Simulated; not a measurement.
# Nd2NO3AlRh3Co3, r2SCAN +U: a self-consistent calculation at fixed positions

Program: an electronic-structure code (development build), plane waves with its own PAW datasets. The cell is a stack of two films. It was generated, and needn't be a real material.

## Input

Lengths are in Å, energies in eV and positions fractional. Keys for the starting density, mixing and convergence are left out.

```yaml
crystal:
  lattice:
    - [3.330432, -0.000468, 0.001777]
    - [-0.000554, 3.958348, -0.009891]
    - [0.006915, -0.032502, 13.024328]
  atoms:
    - { symbol: Nd, position: [0.73142, 0.45062, 0.104244] }
    - { symbol: "N", position: [0.233471, 0.9607, 0.082487] }
    - { symbol: O, position: [0.726919, 0.945504, 0.245351] }
    - { symbol: O, position: [0.221114, 0.449856, 0.245452] }
    - { symbol: Al, position: [0.22119, 0.949384, 0.249355] }
    - { symbol: O, position: [0.236993, 0.958546, 0.420454] }
    - { symbol: Nd, position: [0.718901, 0.466504, 0.389508] }
    - { symbol: Rh, position: [0.745573, 0.091515, 0.588331] }
    - { symbol: Rh, position: [0.749742, 0.597511, 0.738865] }
    - { symbol: Rh, position: [0.73167, 0.100603, 0.891173] }
    - { symbol: Co, position: [0.230612, 0.592727, 0.586836] }
    - { symbol: Co, position: [0.242004, 0.094842, 0.738607] }
    - { symbol: Co, position: [0.254343, 0.603896, 0.897144] }
kpoints:
  mp_grid: { grid: [5, 5, 2], shift: [0.0, 0.0, 0.5] }
magnetization:
  spin_polarized: false
scf:
  occupations: { method: gaussian, width: 0.0413 }
hamiltonian:
  pseudopotentials: { kind: paw }
  xc: r2scan
  hubbard:
    projectors: all-electron-ortho-atomic
    sites: [{ species: Nd, l: f, u_eff: 4.52 }]
basis:
  ecutwfc: 500
```

## Result

- Free energy: -51956.7886 eV per cell, -3996.6760 eV per atom (its zero depends on the PAW datasets)
- Energy extrapolated to zero smearing: -51956.7788 eV per cell
- Valence electrons: 156
- k-points at the start of the run: 25
- Spin: not polarised

Electrons near each atom are the smooth valence density's integral over a sphere (radii in Å: Nd 1.40, N 1.02, O 0.95, Al 1.40, Rh 1.40, Co 1.39). The spheres may overlap, only waves up to 11 Å⁻¹ are summed, and the values aren't ionic charges.

| Atom | Electrons |
|---|---|
| Nd 1 | 11.51 |
| N 2 | 4.70 |
| O 3 | 6.01 |
| O 4 | 5.84 |
| Al 5 | 4.53 |
| O 6 | 5.62 |
| Nd 7 | 11.57 |
| Rh 8 | 16.30 |
| Rh 9 | 16.37 |
| Rh 10 | 16.24 |
| Co 11 | 16.61 |
| Co 12 | 16.74 |
| Co 13 | 16.50 |

Eigenvalues of the Hubbard occupation matrices (for one spin):

- Nd 1 4f: 0.01 0.01 0.01 0.01 0.02 0.53 0.99
- Nd 7 4f: 0.01 0.01 0.01 0.01 0.02 0.65 0.99

Long-wave Fourier components of the smooth valence density, as its integral over the cell times exp(-iG·r), in electrons:

| h k l | d, Å | Re | Im |
|---|---|---|---|
| 0 0 1 | 13.024 | -4.75 | 34.6 |
| 0 0 2 | 6.512 | -12.1 | -1.71 |
| 0 0 3 | 4.341 | -3.58 | 11.6 |
| 0 1 0 | 3.958 | -7.46 | -0.50 |
| 0 1 -1 | 3.792 | 0.31 | -5.99 |
| 0 1 1 | 3.782 | -2.19 | 4.73 |
| 0 1 -2 | 3.390 | -1.48 | 1.64 |
| 0 1 2 | 3.375 | -3.91 | 2.20 |
| 1 0 0 | 3.330 | -1.00 | 0.64 |
| 0 0 4 | 3.256 | -19.3 | -0.46 |
| 1 0 1 | 3.227 | 5.38 | 2.00 |
| 1 0 -1 | 3.226 | -9.42 | -0.01 |
| 1 0 2 | 2.966 | -0.08 | -4.67 |
| 1 0 -2 | 2.964 | -1.25 | 1.80 |

This state isn't known to be the ground state.
